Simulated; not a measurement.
# BBr, a composed functional with spin-orbit coupling: a self-consistent calculation at fixed positions

Program: an electronic-structure code (development build), plane waves with its own PAW datasets. The cell is a known structure type with other elements put in, at an estimated volume. It was generated, and needn't be a real material.

## Input

Lengths are in Å, energies in eV and positions fractional. Keys for the starting density, mixing and convergence are left out.

```yaml
crystal:
  lattice:
    - [0.0, 2.724254, 2.724254]
    - [2.724254, 0.0, 2.724254]
    - [2.724254, 2.724254, 0.0]
  atoms:
    - { symbol: B, position: [0.0, 0.0, 0.0] }
    - { symbol: Br, position: [0.5, 0.5, 0.5] }
kpoints:
  mp_grid: { grid: [3, 3, 3], shift: [0, 0, 0] }
magnetization:
  noncollinear: true
  spin_orbit: true
scf:
  occupations: { method: fermi_dirac, width: 0.0515 }
hamiltonian:
  pseudopotentials: { kind: paw_fr }
  xc:
    exchange: pbe
    correlation: pbe
    exx: { coeff: 0.306, omega: 0.165 }
basis:
  ecutwfc: 420
```

## Result

The hybrid ran on the mesh above. Its free energy and density were then corrected to a 6×6×6 mesh, by adding the change that a PBE run showed between the two meshes.

- Free energy: -2937.0275 eV per cell, -1468.5138 eV per atom (its zero depends on the PAW datasets)
- Valence electrons: 10
- k-points at the start of the run: 4
- Spin: spinor wavefunctions, with every site's spin moment under 0.01 μB

Electrons near each atom are the smooth valence density's integral over a sphere (radii in Å: B 1.15, Br 1.40). The spheres may overlap, only waves up to 11 Å⁻¹ are summed, and the values aren't ionic charges.

| Atom | Electrons |
|---|---|
| B 1 | 1.93 |
| Br 2 | 6.02 |

Long-wave Fourier components of the smooth valence density, as its integral over the cell times exp(-iG·r), in electrons:

| h k l | d, Å | Re | Im |
|---|---|---|---|
| 0 0 1 | 3.146 | -1.84 | 0.00 |
| 0 1 0 | 3.146 | -1.84 | 0.00 |
| 1 0 0 | 3.146 | -1.84 | 0.00 |
| 1 1 1 | 3.146 | -1.84 | 0.00 |
| 0 1 1 | 2.724 | 3.23 | 0.00 |
| 1 0 1 | 2.724 | 3.23 | 0.00 |
| 1 1 0 | 2.724 | 3.23 | 0.00 |
| 1 2 1 | 1.926 | 0.88 | 0.00 |
| 2 1 1 | 1.926 | 0.88 | 0.00 |
| 0 1 -1 | 1.926 | 0.88 | 0.00 |
| 1 0 -1 | 1.926 | 0.88 | 0.00 |
| 1 1 2 | 1.926 | 0.88 | 0.00 |
| 1 -1 0 | 1.926 | 0.88 | 0.00 |
| 0 1 2 | 1.643 | 0.06 | 0.00 |

This state isn't known to be the ground state.
